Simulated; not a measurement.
# Fe2Ge2Ce, r2SCAN: a self-consistent calculation at fixed positions

Program: an electronic-structure code (development build), plane waves with its own PAW datasets. The cell is a known structure type with other elements put in, then strained and with its atoms displaced. It was generated, and needn't be a real material.

## Input

Lengths are in Å, energies in eV and positions fractional. Keys for the starting density, mixing and convergence are left out.

```yaml
crystal:
  lattice:
    - [0.056519, 4.123081, 0.002129]
    - [3.874656, 0.056519, 0.067972]
    - [1.875548, 2.08698, -4.970169]
  atoms:
    - { symbol: Fe, position: [0.764783, 0.276125, 0.482863], spin: 4.0 }
    - { symbol: Fe, position: [0.236378, 0.747257, 0.503573], spin: 4.0 }
    - { symbol: Ge, position: [0.369978, 0.396757, 0.248062] }
    - { symbol: Ge, position: [0.624347, 0.620254, 0.743424] }
    - { symbol: Ce, position: [0.966921, 0.050611, 0.994339], spin: 1.0 }
kpoints:
  mp_grid: { grid: [5, 5, 4], shift: [0.0, 0.0, 0.0] }
magnetization:
  spin_polarized: true
scf:
  occupations: { method: fermi_dirac }
hamiltonian:
  pseudopotentials: { kind: paw }
  xc: r2scan
basis:
  ecutwfc: 500
```

## Result

- Free energy: -24168.6359 eV per cell, -4833.7272 eV per atom (its zero depends on the PAW datasets)
- Energy extrapolated to zero smearing: -24168.5596 eV per cell
- Valence electrons: 72
- k-points at the start of the run: 51
- Spin: collinear
- Total spin moment of the cell: about 4.1 μB

Electrons near each atom are the smooth valence density's integral over a sphere (radii in Å: Fe 1.40, Ge 1.40, Ce 1.40). The spheres may overlap, only waves up to 11 Å⁻¹ are summed, and the values aren't ionic charges. The spin moments are the program's own, from other spheres that don't overlap.

| Atom | Electrons | Spin moment, μB |
|---|---|---|
| Fe 1 | 15.97 | 2.43 |
| Fe 2 | 15.97 | 2.42 |
| Ge 3 | 13.60 | -0.04 |
| Ge 4 | 13.58 | -0.04 |
| Ce 5 | 9.43 | -0.66 |

Long-wave Fourier components of the smooth valence density, as the integral over the cell of the density times exp(-iG·r), in electrons:

| h k l | d, Å | Re | Im |
|---|---|---|---|
| 0 0 1 | 5.003 | -20.1 | -0.91 |
| 1 0 0 | 3.812 | -6.69 | 1.07 |
| 1 0 1 | 3.811 | -9.86 | 0.87 |
| 0 1 0 | 3.655 | -12.9 | -0.89 |
| 0 1 1 | 3.568 | -7.19 | -1.34 |
| 1 1 1 | 2.863 | 0.83 | 0.29 |
| 1 -1 0 | 2.783 | -0.05 | 1.77 |
| 1 0 -1 | 2.593 | 13.0 | 0.62 |
| 1 0 2 | 2.592 | 15.1 | 1.77 |
| 0 1 -1 | 2.572 | 17.9 | -2.46 |
| 1 1 0 | 2.514 | 24.3 | -1.93 |
| 0 0 2 | 2.501 | 5.67 | 1.00 |
| 0 1 2 | 2.484 | 17.2 | -0.73 |
| 1 -1 1 | 2.459 | 23.8 | 3.93 |

This state isn't known to be the ground state. An open f shell has many self-consistent states, and a run often ends in a higher one.
